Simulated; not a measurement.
# Se4Y4F4, r2SCAN: a self-consistent calculation at fixed positions

Program: an electronic-structure code (development build), plane waves with its own PAW datasets. The cell is strained, with displaced atoms. It was generated, and needn't be a real material.

## Input

Lengths are in Å, energies in eV and positions fractional. Keys for the starting density, mixing and convergence are left out.

```yaml
crystal:
  lattice:
    - [10.040989, 0.128945, -0.018013]
    - [0.082139, 6.464745, -0.103355]
    - [-0.007415, -0.066786, 4.041607]
  atoms:
    - { symbol: Se, position: [0.398094, 0.245867, 0.252587] }
    - { symbol: Se, position: [0.570479, 0.750185, 0.765008] }
    - { symbol: Se, position: [0.906777, 0.270486, 0.278178] }
    - { symbol: Se, position: [0.105329, 0.716474, 0.771909] }
    - { symbol: "Y", position: [0.152384, 0.031913, 0.267969] }
    - { symbol: "Y", position: [0.847838, 0.984645, 0.767106] }
    - { symbol: "Y", position: [0.645083, 0.43791, 0.24188] }
    - { symbol: "Y", position: [0.33993, 0.51008, 0.735968] }
    - { symbol: F, position: [0.460738, 0.079299, 0.733904] }
    - { symbol: F, position: [0.536755, 0.883095, 0.241284] }
    - { symbol: F, position: [0.981003, 0.395998, 0.757948] }
    - { symbol: F, position: [0.026809, 0.584477, 0.23021] }
kpoints:
  mp_grid: { grid: [2, 3, 5], shift: [0.5, 0.0, 0.0] }
magnetization:
  spin_polarized: false
scf:
  occupations: { method: gaussian, width: 0.0326 }
  lower_state_search: "off"
hamiltonian:
  pseudopotentials: { kind: paw }
  xc: r2scan
basis:
  ecutwfc: 500
```

## Result

- Free energy: -40593.8682 eV per cell, -3382.8223 eV per atom (its zero depends on the PAW datasets)
- Energy extrapolated to zero smearing: -40593.8682 eV per cell
- Valence electrons: 136
- k-points at the start of the run: 15
- Spin: not polarised

Electrons near each atom are the smooth valence density's integral over a sphere (radii in Å: Se 1.40, Y 1.40, F 0.96). The spheres may overlap, only waves up to 11 Å⁻¹ are summed, and the values aren't ionic charges.

| Atom | Electrons |
|---|---|
| Se 1 | 15.24 |
| Se 2 | 15.07 |
| Se 3 | 15.15 |
| Se 4 | 15.10 |
| Y 5 | 8.74 |
| Y 6 | 8.72 |
| Y 7 | 8.78 |
| Y 8 | 8.93 |
| F 9 | 6.70 |
| F 10 | 6.70 |
| F 11 | 6.70 |
| F 12 | 6.70 |

Long-wave Fourier components of the smooth valence density, as its integral over the cell times exp(-iG·r), in electrons:

| h k l | d, Å | Re | Im |
|---|---|---|---|
| 1 0 0 | 10.039 | -1.07 | -4.59 |
| 0 1 0 | 6.461 | -4.43 | -3.34 |
| 1 1 0 | 5.497 | -4.62 | -1.28 |
| 1 -1 0 | 5.371 | -8.82 | 4.57 |
| 2 0 0 | 5.019 | 34.9 | 1.03 |
| 0 0 1 | 4.040 | 0.99 | 0.02 |
| 2 1 0 | 4.013 | 44.5 | 6.30 |
| 2 -1 0 | 3.916 | -48.4 | -1.05 |
| 1 0 -1 | 3.752 | -2.74 | 1.52 |
| 1 0 1 | 3.744 | 2.88 | -0.72 |
| 0 1 -1 | 3.477 | 37.2 | 6.21 |
| 0 1 1 | 3.377 | -38.6 | 5.08 |
| 3 0 0 | 3.346 | -3.96 | 1.78 |
| 1 1 -1 | 3.302 | 14.0 | 1.66 |

This state isn't known to be the ground state.
